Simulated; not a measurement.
# Mo2Ta2S2, r2SCAN with spin-orbit coupling: a self-consistent calculation at fixed positions

Program: an electronic-structure code (development build), plane waves with its own PAW datasets. The cell is a known structure type with other elements put in, then strained and with its atoms displaced. It was generated, and needn't be a real material.

## Input

Lengths are in Å, energies in eV and positions fractional. Keys for the starting density, mixing and convergence are left out.

```yaml
crystal:
  lattice:
    - [3.489754, -0.010004, -0.005115]
    - [-0.010004, 3.411032, -0.011674]
    - [-0.012949, -0.029555, 8.770775]
  atoms:
    - { symbol: Mo, position: [0.035095, 0.552466, 0.92253], spin: 2, spin_axis: [-0.00148, -0.00337, 0.99999] }
    - { symbol: Mo, position: [0.517127, 0.920067, 0.130984], spin: 2, spin_axis: [-0.00148, -0.00337, 0.99999] }
    - { symbol: Ta, position: [0.945539, 0.46595, 0.318881] }
    - { symbol: Ta, position: [0.552653, 0.981174, 0.632897] }
    - { symbol: S, position: [0.03971, 0.507156, 0.616492] }
    - { symbol: S, position: [0.470855, 0.078983, 0.396766] }
kpoints:
  mp_grid: { grid: [5, 5, 2], shift: [0.0, 0.0, 0.0] }
magnetization:
  noncollinear: true
  spin_orbit: true
scf:
  occupations: { method: fermi_dirac }
hamiltonian:
  pseudopotentials: { kind: paw_fr }
  xc: r2scan
basis:
  ecutwfc: 500
```

## Result

- Free energy: -31573.2460 eV per cell, -5262.2077 eV per atom (its zero depends on the PAW datasets)
- Energy extrapolated to zero smearing: -31573.1743 eV per cell
- Valence electrons: 66
- k-points at the start of the run: 50
- Spin: spinor wavefunctions
- Total spin moment of the cell: about (0.0, 0.0, 0.0) μB

Electrons near each atom are the smooth valence density's integral over a sphere (radii in Å: Mo 1.40, Ta 1.40, S 1.32). The spheres may overlap, only waves up to 11 Å⁻¹ are summed, and the values aren't ionic charges. The spin moments are the program's own, under a smooth weight round each atom that overlaps its neighbours', so an atom can show some of a neighbour's spin and they needn't add up to the total.

| Atom | Electrons | Spin moment (x, y, z), μB |
|---|---|---|
| Mo 1 | 12.20 | 0.00, 0.00, 0.02 |
| Mo 2 | 12.57 | 0.00, 0.00, -0.01 |
| Ta 3 | 11.49 | 0.00, 0.00, 0.00 |
| Ta 4 | 11.66 | 0.00, 0.00, 0.00 |
| S 5 | 5.90 | 0.00, 0.00, 0.00 |
| S 6 | 6.36 | 0.00, 0.00, 0.00 |

Long-wave Fourier components of the smooth valence density, as its integral over the cell times exp(-iG·r), in electrons:

| h k l | d, Å | Re | Im |
|---|---|---|---|
| 0 0 1 | 8.771 | -0.96 | -5.09 |
| 0 0 2 | 4.385 | -0.25 | -4.10 |
| 1 0 0 | 3.490 | -0.38 | 2.80 |
| 0 1 0 | 3.411 | -0.74 | 4.92 |
| 1 0 -1 | 3.246 | 1.32 | -4.87 |
| 1 0 1 | 3.239 | 5.65 | -0.33 |
| 0 1 -1 | 3.186 | -2.35 | 6.92 |
| 0 1 1 | 3.172 | -4.92 | 5.34 |
| 0 0 3 | 2.924 | 8.43 | 8.09 |
| 1 0 -2 | 2.735 | -1.36 | -20.4 |
| 1 0 2 | 2.727 | 3.09 | 15.1 |
| 0 1 -2 | 2.701 | -4.94 | 18.6 |
| 0 1 2 | 2.683 | 3.63 | -15.6 |
| 1 -1 0 | 2.446 | -23.2 | 3.58 |

This state isn't known to be the ground state.
